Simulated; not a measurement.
# Cs2Nd2S4, a composed functional: a self-consistent calculation at fixed positions

Program: an electronic-structure code (development build), plane waves with its own PAW datasets. The cell is a known structure type with other elements put in, then strained and with its atoms displaced. It was generated, and needn't be a real material.

## Input

Lengths are in Å, energies in eV and positions fractional. Keys for the starting density, mixing and convergence are left out.

```yaml
crystal:
  lattice:
    - [2.019941, 3.602364, -0.042959]
    - [-2.024892, 3.605222, -0.080657]
    - [0.146713, -0.277755, 15.794196]
  atoms:
    - { symbol: Cs, position: [0.348191, 0.329606, 0.248014] }
    - { symbol: Cs, position: [0.654753, 0.688244, 0.750162] }
    - { symbol: Nd, position: [0.006156, 0.980198, 0.001295] }
    - { symbol: Nd, position: [0.007432, 0.999398, 0.499163] }
    - { symbol: S, position: [0.331741, 0.332695, 0.598792] }
    - { symbol: S, position: [0.664559, 0.672269, 0.098196] }
    - { symbol: S, position: [0.334638, 0.328602, 0.897763] }
    - { symbol: S, position: [0.688873, 0.663183, 0.40346] }
kpoints:
  mp_grid: { grid: [5, 5, 2], shift: [0.0, 0.5, 0.5] }
magnetization:
  spin_polarized: false
scf:
  occupations: { method: fermi_dirac }
  lower_state_search: "off"
hamiltonian:
  pseudopotentials: { kind: paw }
  xc: { exchange: { rpw86: 0.14, b88: 0.86 }, correlation: pbe }
basis:
  ecutwfc: 420
```

## Result

- Free energy: -29759.9465 eV per cell, -3719.9933 eV per atom (its zero depends on the PAW datasets)
- Energy extrapolated to zero smearing: -29759.3226 eV per cell
- Valence electrons: 70
- k-points at the start of the run: 25
- Spin: not polarised

Electrons near each atom are the smooth valence density's integral over a sphere (radii in Å: Cs 1.40, Nd 1.40, S 1.32). The spheres may overlap, only waves up to 11 Å⁻¹ are summed, and the values aren't ionic charges.

| Atom | Electrons |
|---|---|
| Cs 1 | 6.73 |
| Cs 2 | 6.73 |
| Nd 3 | 11.49 |
| Nd 4 | 11.50 |
| S 5 | 5.36 |
| S 6 | 5.39 |
| S 7 | 5.36 |
| S 8 | 5.38 |

Long-wave Fourier components of the smooth valence density, as its integral over the cell times exp(-iG·r), in electrons:

| h k l | d, Å | Re | Im |
|---|---|---|---|
| 0 0 1 | 15.785 | 0.00 | 0.02 |
| 0 0 2 | 7.893 | 16.6 | -0.20 |
| 0 0 3 | 5.262 | -0.69 | -0.59 |
| 0 0 4 | 3.946 | 14.1 | -0.04 |
| 1 1 0 | 3.602 | 4.16 | 0.81 |
| 1 1 -1 | 3.539 | 0.04 | 1.31 |
| 0 1 0 | 3.528 | 5.30 | 1.17 |
| 1 0 0 | 3.525 | 4.48 | -0.43 |
| 1 1 1 | 3.486 | 0.38 | 0.43 |
| 0 1 -1 | 3.468 | 0.32 | 0.69 |
| 1 0 -1 | 3.441 | -0.91 | 0.19 |
| 1 0 1 | 3.440 | 0.07 | -0.42 |
| 0 1 1 | 3.419 | -0.04 | 1.21 |
| 1 1 -2 | 3.321 | 16.2 | 0.22 |

This state isn't known to be the ground state.
